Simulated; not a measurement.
# Ag4Ca4, PBE: a self-consistent calculation at fixed positions

Program: an electronic-structure code (development build), plane waves with its own PAW datasets. The cell is strained, with displaced atoms. It was generated, and needn't be a real material.

## Input

Lengths are in Å, energies in eV and positions fractional. Keys for the starting density, mixing and convergence are left out.

```yaml
crystal:
  lattice:
    - [3.905168, -0.03369, 4.494466]
    - [2.017332, -5.607178, -0.015224]
    - [4.035211, -0.012139, -4.608568]
  atoms:
    - { symbol: Ag, position: [0.216141, 0.123612, 0.213672] }
    - { symbol: Ag, position: [0.696474, 0.160585, 0.689545] }
    - { symbol: Ag, position: [0.991199, 0.885498, 0.553556] }
    - { symbol: Ag, position: [0.540192, 0.846828, 0.044023] }
    - { symbol: Ca, position: [0.121938, 0.655451, 0.057621] }
    - { symbol: Ca, position: [0.584469, 0.637322, 0.603073] }
    - { symbol: Ca, position: [0.136948, 0.328988, 0.654933] }
    - { symbol: Ca, position: [0.691341, 0.308635, 0.18769] }
kpoints:
  mp_grid: { grid: [3, 3, 3], shift: [0.5, 0.0, 0.5] }
magnetization:
  spin_polarized: false
scf:
  occupations: { method: fermi_dirac }
  lower_state_search: "off"
hamiltonian:
  pseudopotentials: { kind: paw }
  xc: pbe
basis:
  ecutwfc: 420
```

## Result

- Free energy: -37630.8964 eV per cell, -4703.8621 eV per atom (its zero depends on the PAW datasets)
- Energy extrapolated to zero smearing: -37630.8178 eV per cell
- Valence electrons: 116
- k-points at the start of the run: 14
- Spin: not polarised

Electrons near each atom are the smooth valence density's integral over a sphere (radii in Å: Ag 1.40, Ca 1.40). The spheres may overlap, only waves up to 11 Å⁻¹ are summed, and the values aren't ionic charges.

| Atom | Electrons |
|---|---|
| Ag 1 | 18.09 |
| Ag 2 | 18.21 |
| Ag 3 | 18.18 |
| Ag 4 | 18.08 |
| Ca 5 | 8.44 |
| Ca 6 | 8.48 |
| Ca 7 | 8.44 |
| Ca 8 | 8.47 |

Long-wave Fourier components of the smooth valence density, as the integral over the cell of the density times exp(-iG·r), in electrons:

| h k l | d, Å | Re | Im |
|---|---|---|---|
| 0 0 1 | 5.849 | -2.50 | 1.44 |
| 1 0 0 | 5.687 | -0.28 | 4.48 |
| 0 1 0 | 5.595 | 26.5 | -2.96 |
| 0 1 1 | 4.721 | -2.71 | 3.82 |
| 1 1 0 | 4.654 | 3.49 | -1.87 |
| 1 0 -1 | 4.550 | 0.58 | -10.1 |
| 1 1 1 | 3.754 | -40.2 | -2.37 |
| 1 0 1 | 3.727 | -38.5 | -5.49 |
| 0 1 -1 | 3.593 | -1.61 | 9.72 |
| 1 -1 0 | 3.546 | 1.64 | 2.29 |
| 1 1 -1 | 3.539 | 1.77 | -24.5 |
| 1 -1 -1 | 3.522 | -6.53 | 17.3 |
| 0 1 2 | 2.933 | -1.98 | 31.6 |
| 0 0 2 | 2.925 | -0.16 | -46.0 |

This state isn't known to be the ground state.
